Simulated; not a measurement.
# Ag6In2Sr2, PBEsol: a self-consistent calculation at fixed positions

Program: an electronic-structure code (development build), plane waves with its own PAW datasets. The cell is a known structure type with other elements put in, then strained and with its atoms displaced. It was generated, and needn't be a real material.

## Input

Lengths are in Å, energies in eV and positions fractional. Keys for the starting density, mixing and convergence are left out.

```yaml
crystal:
  lattice:
    - [6.545112, 0.007719, 0.020962]
    - [0.007719, 6.581129, 0.001805]
    - [0.018357, 0.001581, 5.752655]
  atoms:
    - { symbol: Ag, position: [0.011766, 0.515079, 0.512886] }
    - { symbol: Ag, position: [0.005512, 0.988321, 0.501596] }
    - { symbol: Ag, position: [0.494037, 0.024518, 0.52666] }
    - { symbol: Ag, position: [0.506471, 0.501957, 0.518706] }
    - { symbol: Ag, position: [0.278295, 0.264721, 0.827278] }
    - { symbol: Ag, position: [0.751202, 0.735339, 0.180773] }
    - { symbol: In, position: [0.296242, 0.225206, 0.290964] }
    - { symbol: In, position: [0.721131, 0.738559, 0.724152] }
    - { symbol: Sr, position: [0.246654, 0.745912, 0.017071] }
    - { symbol: Sr, position: [0.749407, 0.250571, 0.005324] }
kpoints:
  mp_grid: { grid: [3, 3, 3], shift: [0.5, 0.0, 0.5] }
magnetization:
  spin_polarized: false
scf:
  occupations: { method: fermi_dirac, width: 0.0172 }
  lower_state_search: "off"
hamiltonian:
  pseudopotentials: { kind: paw }
  xc: pbesol
basis:
  ecutwfc: 420
```

## Result

- Free energy: -63169.0504 eV per cell, -6316.9050 eV per atom (its zero depends on the PAW datasets)
- Energy extrapolated to zero smearing: -63169.0481 eV per cell
- Valence electrons: 160
- k-points at the start of the run: 14
- Spin: not polarised

Electrons near each atom are the smooth valence density's integral over a sphere (radii in Å: Ag 1.40, In 1.40, Sr 1.40). The spheres may overlap, only waves up to 11 Å⁻¹ are summed, and the values aren't ionic charges.

| Atom | Electrons |
|---|---|
| Ag 1 | 18.01 |
| Ag 2 | 18.01 |
| Ag 3 | 18.27 |
| Ag 4 | 18.20 |
| Ag 5 | 18.09 |
| Ag 6 | 18.06 |
| In 7 | 11.83 |
| In 8 | 11.77 |
| Sr 9 | 7.96 |
| Sr 10 | 7.96 |

Long-wave Fourier components of the smooth valence density, as its integral over the cell times exp(-iG·r), in electrons:

| h k l | d, Å | Re | Im |
|---|---|---|---|
| 0 1 0 | 6.581 | -2.66 | 0.59 |
| 1 0 0 | 6.545 | -8.15 | -1.27 |
| 0 0 1 | 5.753 | -41.3 | 5.09 |
| 1 1 0 | 4.646 | -37.0 | 6.32 |
| 1 -1 0 | 4.635 | 37.3 | -11.7 |
| 1 0 1 | 4.335 | 8.06 | -2.66 |
| 0 1 1 | 4.332 | 7.71 | -2.78 |
| 0 1 -1 | 4.330 | -10.8 | 2.20 |
| 1 0 -1 | 4.307 | -8.89 | 6.46 |
| 1 1 1 | 3.623 | 0.32 | -3.91 |
| 1 -1 1 | 3.617 | -6.48 | 4.29 |
| 1 1 -1 | 3.606 | 3.26 | -0.51 |
| 1 -1 -1 | 3.602 | 2.16 | 4.75 |
| 0 2 0 | 3.291 | 0.38 | -8.90 |

This state isn't known to be the ground state.
